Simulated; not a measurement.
# F6CrHg, r2SCAN +U: a self-consistent calculation at fixed positions

Program: an electronic-structure code (development build), plane waves with its own PAW datasets. The cell is disordered. It was generated, and needn't be a real material.

## Input

Lengths are in Å, energies in eV and positions fractional. Keys for the starting density, mixing and convergence are left out.

```yaml
crystal:
  lattice:
    - [4.822226, 0.219882, 0.773935]
    - [0.527153, 4.778075, -0.755344]
    - [-0.605157, 0.401164, 5.197565]
  atoms:
    - { symbol: F, position: [0.550588, 0.633138, 0.88978] }
    - { symbol: F, position: [0.114943, 0.818007, 0.222809] }
    - { symbol: F, position: [0.238569, 0.372426, 0.057057] }
    - { symbol: F, position: [0.299767, 0.980661, 0.805874] }
    - { symbol: F, position: [0.496581, 0.577114, 0.487802] }
    - { symbol: F, position: [0.897609, 0.910435, 0.880571] }
    - { symbol: Cr, position: [0.014345, 0.410162, 0.597247] }
    - { symbol: Hg, position: [0.580729, 0.041173, 0.306275] }
  symmetry: { detect: false, time_reversal: true }
kpoints:
  mp_grid: { grid: [4, 4, 4], shift: [0.0, 0.5, 0.0] }
magnetization:
  spin_polarized: true
scf:
  occupations: { method: gaussian, width: 0.2992 }
  lower_state_search: "off"
hamiltonian:
  pseudopotentials: { kind: paw }
  xc: r2scan
  hubbard:
    projectors: all-electron-ortho-atomic
    sites: [{ species: Cr, l: d, u_eff: 1.98 }]
basis:
  ecutwfc: 500
```

## Result

- Free energy: -22055.4029 eV per cell, -2756.9254 eV per atom (its zero depends on the PAW datasets)
- Energy extrapolated to zero smearing: -22055.3480 eV per cell
- Valence electrons: 76
- k-points at the start of the run: 32
- Spin: collinear
- Total spin moment of the cell: about -1.9 μB

Electrons near each atom are the smooth valence density's integral over a sphere (radii in Å: F 0.96, Cr 1.40, Hg 1.40). The spheres may overlap, only waves up to 11 Å⁻¹ are summed, and the values aren't ionic charges. The spin moments are the program's own, from other spheres that don't overlap.

| Atom | Electrons | Spin moment, μB |
|---|---|---|
| F 1 | 6.47 | 0.59 |
| F 2 | 6.54 | 0.15 |
| F 3 | 6.49 | 0.46 |
| F 4 | 6.46 | 0.60 |
| F 5 | 6.59 | 0.03 |
| F 6 | 6.48 | 0.50 |
| Cr 7 | 12.21 | -3.79 |
| Hg 8 | 18.10 | -0.03 |

Eigenvalues of the Hubbard occupation matrices (spin up; spin down):

- Cr 7 3d: 0.02 0.02 0.02 0.02 0.03; 0.21 0.97 0.98 0.98 0.98

Long-wave Fourier components of the smooth valence density, as its integral over the cell times exp(-iG·r), in electrons:

| h k l | d, Å | Re | Im |
|---|---|---|---|
| 0 0 1 | 5.217 | -2.59 | -3.53 |
| 1 0 0 | 4.841 | -6.94 | -4.20 |
| 0 1 0 | 4.804 | 6.01 | 3.02 |
| 0 1 -1 | 3.720 | 8.57 | 18.0 |
| 1 1 0 | 3.659 | -9.59 | 3.17 |
| 1 0 1 | 3.658 | 4.30 | 5.73 |
| 1 0 -1 | 3.449 | -0.91 | -16.3 |
| 0 1 1 | 3.373 | 4.76 | -5.85 |
| 1 -1 0 | 3.206 | -5.09 | 8.66 |
| 1 1 -1 | 3.039 | -13.9 | 3.02 |
| 1 1 1 | 2.954 | 22.7 | 6.09 |
| 1 -1 1 | 2.868 | 13.6 | 6.53 |
| 1 -1 -1 | 2.613 | 15.2 | -14.5 |
| 0 0 2 | 2.609 | -3.96 | 8.00 |

This state isn't known to be the ground state.
